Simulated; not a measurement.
# Gd2Au4Ge4, PBE: a self-consistent calculation at fixed positions

Program: an electronic-structure code (development build), plane waves with its own PAW datasets. The cell is disordered. It was generated, and needn't be a real material.

## Input

Lengths are in Å, energies in eV and positions fractional. Keys for the starting density, mixing and convergence are left out.

```yaml
crystal:
  lattice:
    - [5.905293, 0.255203, -0.856807]
    - [-0.303632, 5.994283, 0.636006]
    - [-0.310672, 0.465626, 6.689951]
  atoms:
    - { symbol: Gd, position: [0.078369, 0.800357, 0.149102] }
    - { symbol: Gd, position: [0.986422, 0.047408, 0.568832] }
    - { symbol: Au, position: [0.29872, 0.392713, 0.792264] }
    - { symbol: Au, position: [0.454196, 0.825643, 0.817039] }
    - { symbol: Au, position: [0.589116, 0.592837, 0.534955] }
    - { symbol: Au, position: [0.167283, 0.297999, 0.173036] }
    - { symbol: Ge, position: [0.805566, 0.300852, 0.867094] }
    - { symbol: Ge, position: [0.481196, 0.163888, 0.50654] }
    - { symbol: Ge, position: [0.526478, 0.074809, 0.115336] }
    - { symbol: Ge, position: [0.637475, 0.535011, 0.158165] }
kpoints:
  mp_grid: { grid: [3, 3, 3], shift: [0.0, 0.0, 0.5] }
magnetization:
  spin_polarized: false
scf:
  occupations: { method: fermi_dirac }
  lower_state_search: "off"
hamiltonian:
  pseudopotentials: { kind: paw }
  xc: pbe
basis:
  ecutwfc: 420
```

## Result

- Free energy: -88429.2943 eV per cell, -8842.9294 eV per atom (its zero depends on the PAW datasets)
- Energy extrapolated to zero smearing: -88428.3741 eV per cell
- Valence electrons: 168
- k-points at the start of the run: 14
- Spin: not polarised

Electrons near each atom are the smooth valence density's integral over a sphere (radii in Å: Gd 1.40, Au 1.40, Ge 1.40). The spheres may overlap, only waves up to 11 Å⁻¹ are summed, and the values aren't ionic charges.

| Atom | Electrons |
|---|---|
| Gd 1 | 15.79 |
| Gd 2 | 15.82 |
| Au 3 | 17.83 |
| Au 4 | 17.90 |
| Au 5 | 17.83 |
| Au 6 | 17.94 |
| Ge 7 | 12.75 |
| Ge 8 | 12.86 |
| Ge 9 | 12.82 |
| Ge 10 | 12.75 |

Long-wave Fourier components of the smooth valence density, as its integral over the cell times exp(-iG·r), in electrons:

| h k l | d, Å | Re | Im |
|---|---|---|---|
| 0 0 1 | 6.495 | 10.0 | 5.43 |
| 0 1 0 | 5.941 | -3.52 | -17.9 |
| 1 0 0 | 5.868 | -26.8 | -10.2 |
| 0 1 1 | 4.824 | -4.76 | -2.17 |
| 1 0 -1 | 4.819 | 5.85 | 5.44 |
| 1 1 0 | 4.197 | 4.15 | -12.4 |
| 1 -1 0 | 4.153 | 18.8 | 1.82 |
| 0 1 -1 | 4.045 | -7.38 | 1.09 |
| 1 0 1 | 4.002 | 4.52 | -22.5 |
| 1 -1 -1 | 3.987 | -0.76 | 8.30 |
| 1 1 -1 | 3.539 | -19.3 | -8.63 |
| 1 1 1 | 3.512 | -2.22 | 13.5 |
| 0 0 2 | 3.247 | -4.81 | -29.3 |
| 1 -1 1 | 3.155 | -48.6 | -1.89 |

This state isn't known to be the ground state.
